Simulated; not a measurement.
# Th4Ge4, r2SCAN: a self-consistent calculation at fixed positions

Program: an electronic-structure code (development build), plane waves with its own PAW datasets. The cell is strained, with displaced atoms. It was generated, and needn't be a real material.

## Input

Lengths are in Å, energies in eV and positions fractional. Keys for the starting density, mixing and convergence are left out.

```yaml
crystal:
  lattice:
    - [-2.861856, 3.048103, 6.081414]
    - [3.025193, -3.037637, 6.157849]
    - [2.919134, 3.018479, 0.043451]
  atoms:
    - { symbol: Th, position: [0.237489, 0.250824, 0.997316] }
    - { symbol: Th, position: [0.258231, 0.734909, 0.51524] }
    - { symbol: Th, position: [0.748609, 0.232693, 0.518489] }
    - { symbol: Th, position: [0.757735, 0.739973, 0.007485] }
    - { symbol: Ge, position: [0.999299, 0.004187, 0.98079] }
    - { symbol: Ge, position: [0.010787, 0.507779, 0.474009] }
    - { symbol: Ge, position: [0.486474, 0.995572, 0.591056] }
    - { symbol: Ge, position: [0.5037, 0.492437, 0.97268] }
kpoints:
  mp_grid: { grid: [3, 3, 4], shift: [0.5, 0.0, 0.0] }
magnetization:
  spin_polarized: false
scf:
  occupations: { method: fermi_dirac }
  lower_state_search: "off"
hamiltonian:
  pseudopotentials: { kind: paw }
  xc: r2scan
basis:
  ecutwfc: 500
```

## Result

- Free energy: -70195.9683 eV per cell, -8774.4960 eV per atom (its zero depends on the PAW datasets)
- Energy extrapolated to zero smearing: -70195.9200 eV per cell
- Valence electrons: 104
- k-points at the start of the run: 19
- Spin: not polarised

Electrons near each atom are the smooth valence density's integral over a sphere (radii in Å: Th 1.40, Ge 1.40). The spheres may overlap, only waves up to 11 Å⁻¹ are summed, and the values aren't ionic charges.

| Atom | Electrons |
|---|---|
| Th 1 | 8.53 |
| Th 2 | 8.49 |
| Th 3 | 8.48 |
| Th 4 | 8.46 |
| Ge 5 | 13.27 |
| Ge 6 | 13.32 |
| Ge 7 | 13.26 |
| Ge 8 | 13.26 |

Long-wave Fourier components of the smooth valence density, as its integral over the cell times exp(-iG·r), in electrons:

| h k l | d, Å | Re | Im |
|---|---|---|---|
| 0 1 0 | 7.020 | -0.49 | 0.03 |
| 1 0 0 | 6.900 | 0.65 | -1.61 |
| 1 1 0 | 6.118 | 0.12 | 0.73 |
| 1 -1 0 | 4.231 | 0.04 | 0.51 |
| 0 0 1 | 4.196 | 1.80 | 8.98 |
| 1 2 0 | 3.701 | 0.50 | -4.56 |
| 1 0 1 | 3.649 | 0.04 | -6.45 |
| 2 1 0 | 3.648 | -1.75 | 3.86 |
| 0 1 -1 | 3.627 | 0.75 | -8.79 |
| 0 1 1 | 3.577 | 1.73 | 5.48 |
| 1 0 -1 | 3.525 | -1.09 | 9.90 |
| 0 2 0 | 3.510 | 22.7 | -2.65 |
| 1 1 1 | 3.494 | 21.3 | -1.13 |
| 2 0 0 | 3.450 | 22.6 | 0.10 |

This state isn't known to be the ground state.
